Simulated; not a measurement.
# NbP, r2SCAN +U: a self-consistent calculation at fixed positions

Program: an electronic-structure code (development build), plane waves with its own PAW datasets. The system is an isolated atom, molecule or cluster in a periodic box.

## Input

Lengths are in Å, energies in eV and positions fractional. Keys for the starting density, mixing and convergence are left out.

```yaml
crystal:
  lattice:
    - [9.224159, 0.0, 0.0]
    - [0.0, 14.331203, 0.0]
    - [0.0, 0.0, 13.845155]
  atoms:
    - { symbol: Nb, position: [0.937385, 0.123608, 0.921238] }
    - { symbol: P, position: [0.974208, 0.951611, 0.111812] }
kpoints:
  mp_grid: { grid: [1, 1, 1], shift: [0.0, 0.0, 0.0] }
magnetization:
  spin_polarized: false
scf:
  occupations: { method: fermi_dirac }
  lower_state_search: "off"
hamiltonian:
  pseudopotentials: { kind: paw }
  xc: r2scan
  hubbard:
    projectors: all-electron-ortho-atomic
    sites: [{ species: Nb, l: d, u: 3.88, j: 0.69 }]
basis:
  ecutwfc: 500
```

## Result

- Free energy: -5309.1690 eV per cell, -2654.5845 eV per atom (its zero depends on the PAW datasets)
- Energy extrapolated to zero smearing: -5309.0096 eV per cell
- Valence electrons: 18
- k-points at the start of the run: 1
- Spin: not polarised

Electrons near each atom are the smooth valence density's integral over a sphere (radii in Å: Nb 1.40, P 1.39). The spheres may overlap, only waves up to 11 Å⁻¹ are summed, and the values aren't ionic charges.

| Atom | Electrons |
|---|---|
| Nb 1 | 10.96 |
| P 2 | 3.75 |

Eigenvalues of the Hubbard occupation matrices (for one spin):

- Nb 1 4d: 0.00 0.00 0.00 0.95 1.00

Long-wave Fourier components of the smooth valence density, as its integral over the cell times exp(-iG·r), in electrons:

| h k l | d, Å | Re | Im |
|---|---|---|---|
| 0 1 0 | 14.331 | 13.6 | -7.11 |
| 0 0 1 | 13.845 | 14.7 | 2.58 |
| 0 1 1 | 9.957 | 15.7 | -5.13 |
| 0 1 -1 | 9.957 | 6.20 | -7.42 |
| 1 0 0 | 9.224 | 15.4 | 5.23 |
| 1 1 0 | 7.756 | 14.5 | -2.25 |
| 1 -1 0 | 7.756 | 8.82 | 9.81 |
| 1 0 1 | 7.676 | 10.9 | 6.51 |
| 1 0 -1 | 7.676 | 14.1 | 2.21 |
| 0 2 0 | 7.166 | 3.80 | -8.78 |
| 0 0 2 | 6.923 | 6.91 | 5.10 |
| 1 1 1 | 6.767 | 14.9 | 0.24 |
| 1 1 -1 | 6.767 | 8.75 | -4.62 |
| 1 -1 1 | 6.767 | 1.86 | 7.89 |

A later search on this cell and these settings reached a state 3.3 meV per atom lower, so the state above isn't the ground state.
